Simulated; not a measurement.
# Ti2Cl4, PBE: a self-consistent calculation at fixed positions

Program: an electronic-structure code (development build), plane waves with its own PAW datasets. The cell is a known structure type with other elements put in, at an estimated volume. It was generated, and needn't be a real material.

## Input

Lengths are in Å, energies in eV and positions fractional. Keys for the starting density, mixing and convergence are left out.

```yaml
crystal:
  lattice:
    - [6.17900016, 0.0, 0.0]
    - [0.0, 6.17900016, 0.0]
    - [0.0, 0.0, 4.06177611]
  atoms:
    - { symbol: Ti, position: [0.0, 0.0, 0.0], spin: 1.0 }
    - { symbol: Ti, position: [0.5, 0.5, 0.5], spin: 1.0 }
    - { symbol: Cl, position: [0.304, 0.304, 0.0] }
    - { symbol: Cl, position: [0.696, 0.696, 0.0] }
    - { symbol: Cl, position: [0.804, 0.196, 0.5] }
    - { symbol: Cl, position: [0.196, 0.804, 0.5] }
kpoints:
  mp_grid: { grid: [3, 3, 5], shift: [0.5, 0.5, 0.5] }
magnetization:
  spin_polarized: true
scf:
  occupations: { method: fermi_dirac }
hamiltonian:
  pseudopotentials: { kind: paw }
  xc: pbe
basis:
  ecutwfc: 420
```

## Result

- Free energy: -9325.0686 eV per cell, -1554.1781 eV per atom (its zero depends on the PAW datasets)
- Energy extrapolated to zero smearing: -9324.9731 eV per cell
- Valence electrons: 52
- k-points at the start of the run: 9
- Spin: collinear
- Total spin moment of the cell: about 4.0 μB

Electrons near each atom are the smooth valence density's integral over a sphere (radii in Å: Ti 1.40, Cl 1.28). The spheres may overlap, only waves up to 11 Å⁻¹ are summed, and the values aren't ionic charges. The spin moments are the program's own, from other spheres that don't overlap.

| Atom | Electrons | Spin moment, μB |
|---|---|---|
| Ti 1 | 10.55 | 1.60 |
| Ti 2 | 10.55 | 1.60 |
| Cl 3 | 6.22 | -0.01 |
| Cl 4 | 6.22 | -0.01 |
| Cl 5 | 6.22 | -0.01 |
| Cl 6 | 6.22 | -0.01 |

Long-wave Fourier components of the smooth valence density, as its integral over the cell times exp(-iG·r), in electrons:

| h k l | d, Å | Re | Im |
|---|---|---|---|
| 1 1 0 | 4.369 | 20.3 | 0.00 |
| 1 -1 0 | 4.369 | 20.3 | 0.00 |
| 0 1 1 | 3.394 | 10.4 | 0.00 |
| 0 1 -1 | 3.394 | 10.4 | 0.00 |
| 1 0 1 | 3.394 | 10.4 | 0.00 |
| 1 0 -1 | 3.394 | 10.4 | 0.00 |
| 0 2 0 | 3.090 | 3.67 | 0.00 |
| 2 0 0 | 3.090 | 3.67 | 0.00 |
| 1 1 1 | 2.975 | -12.3 | 0.00 |
| 1 1 -1 | 2.975 | -12.3 | 0.00 |
| 1 -1 1 | 2.975 | 12.3 | 0.00 |
| 1 -1 -1 | 2.975 | 12.3 | 0.00 |
| 1 2 0 | 2.763 | 7.33 | 0.00 |
| 1 -2 0 | 2.763 | -7.33 | 0.00 |

This state isn't known to be the ground state.
